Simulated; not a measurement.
# Cs2F8Au2, LDA with spin-orbit coupling: a self-consistent calculation at fixed positions

Program: an electronic-structure code (development build), plane waves with its own PAW datasets. The cell is a known structure type with other elements put in, at an estimated volume. It was generated, and needn't be a real material.

## Input

Lengths are in Å, energies in eV and positions fractional. Keys for the starting density, mixing and convergence are left out.

```yaml
crystal:
  lattice:
    - [0.0, 6.221517, 0.0]
    - [6.221517, 0.0, 0.0]
    - [3.110758, 3.110758, -5.964804]
  atoms:
    - { symbol: Cs, position: [0.25, 0.25, 0.5] }
    - { symbol: Cs, position: [0.75, 0.75, 0.5] }
    - { symbol: F, position: [0.781, 0.281, 0.762] }
    - { symbol: F, position: [0.281, 0.457, 0.762] }
    - { symbol: F, position: [0.457, 0.957, 0.762] }
    - { symbol: F, position: [0.957, 0.781, 0.762] }
    - { symbol: F, position: [0.719, 0.543, 0.238] }
    - { symbol: F, position: [0.219, 0.719, 0.238] }
    - { symbol: F, position: [0.043, 0.219, 0.238] }
    - { symbol: F, position: [0.543, 0.043, 0.238] }
    - { symbol: Au, position: [0.5, 0.0, 0.0] }
    - { symbol: Au, position: [0.0, 0.5, 0.0] }
kpoints:
  mp_grid: { grid: [3, 3, 3], shift: [0.0, 0.0, 0.0] }
magnetization:
  noncollinear: true
  spin_orbit: true
scf:
  occupations: { method: fermi_dirac, width: 0.0298 }
hamiltonian:
  pseudopotentials: { kind: paw_fr }
  xc: lda
basis:
  ecutwfc: 420
```

## Result

- Free energy: -43167.9990 eV per cell, -3597.3332 eV per atom (its zero depends on the PAW datasets)
- Energy extrapolated to zero smearing: -43167.9990 eV per cell
- Valence electrons: 112
- k-points at the start of the run: 6
- Spin: spinor wavefunctions, with every site's spin moment under 0.01 μB

Electrons near each atom are the smooth valence density's integral over a sphere (radii in Å: Cs 1.40, F 0.96, Au 1.40). The spheres may overlap, only waves up to 11 Å⁻¹ are summed, and the values aren't ionic charges.

| Atom | Electrons |
|---|---|
| Cs 1 | 6.72 |
| Cs 2 | 6.72 |
| F 3 | 6.62 |
| F 4 | 6.62 |
| F 5 | 6.62 |
| F 6 | 6.62 |
| F 7 | 6.62 |
| F 8 | 6.62 |
| F 9 | 6.62 |
| F 10 | 6.62 |
| Au 11 | 17.85 |
| Au 12 | 17.85 |

Long-wave Fourier components of the smooth valence density, as its integral over the cell times exp(-iG·r), in electrons:

| h k l | d, Å | Re | Im |
|---|---|---|---|
| 0 0 1 | 5.965 | 23.5 | 0.00 |
| 1 1 1 | 4.399 | -32.6 | 0.00 |
| 1 -1 0 | 4.399 | -32.6 | 0.00 |
| 1 1 0 | 3.541 | -35.0 | 0.00 |
| 1 1 2 | 3.541 | -35.0 | 0.00 |
| 1 -1 1 | 3.541 | -35.0 | 0.00 |
| 1 -1 -1 | 3.541 | -35.0 | 0.00 |
| 0 2 1 | 3.111 | 10.3 | 0.00 |
| 2 0 1 | 3.111 | 10.3 | 0.00 |
| 0 0 2 | 2.982 | -14.0 | 0.00 |
| 0 2 0 | 2.758 | 14.7 | 0.00 |
| 0 2 2 | 2.758 | 14.7 | 0.00 |
| 2 0 0 | 2.758 | 14.7 | 0.00 |
| 2 0 2 | 2.758 | 14.7 | 0.00 |

This state isn't known to be the ground state.
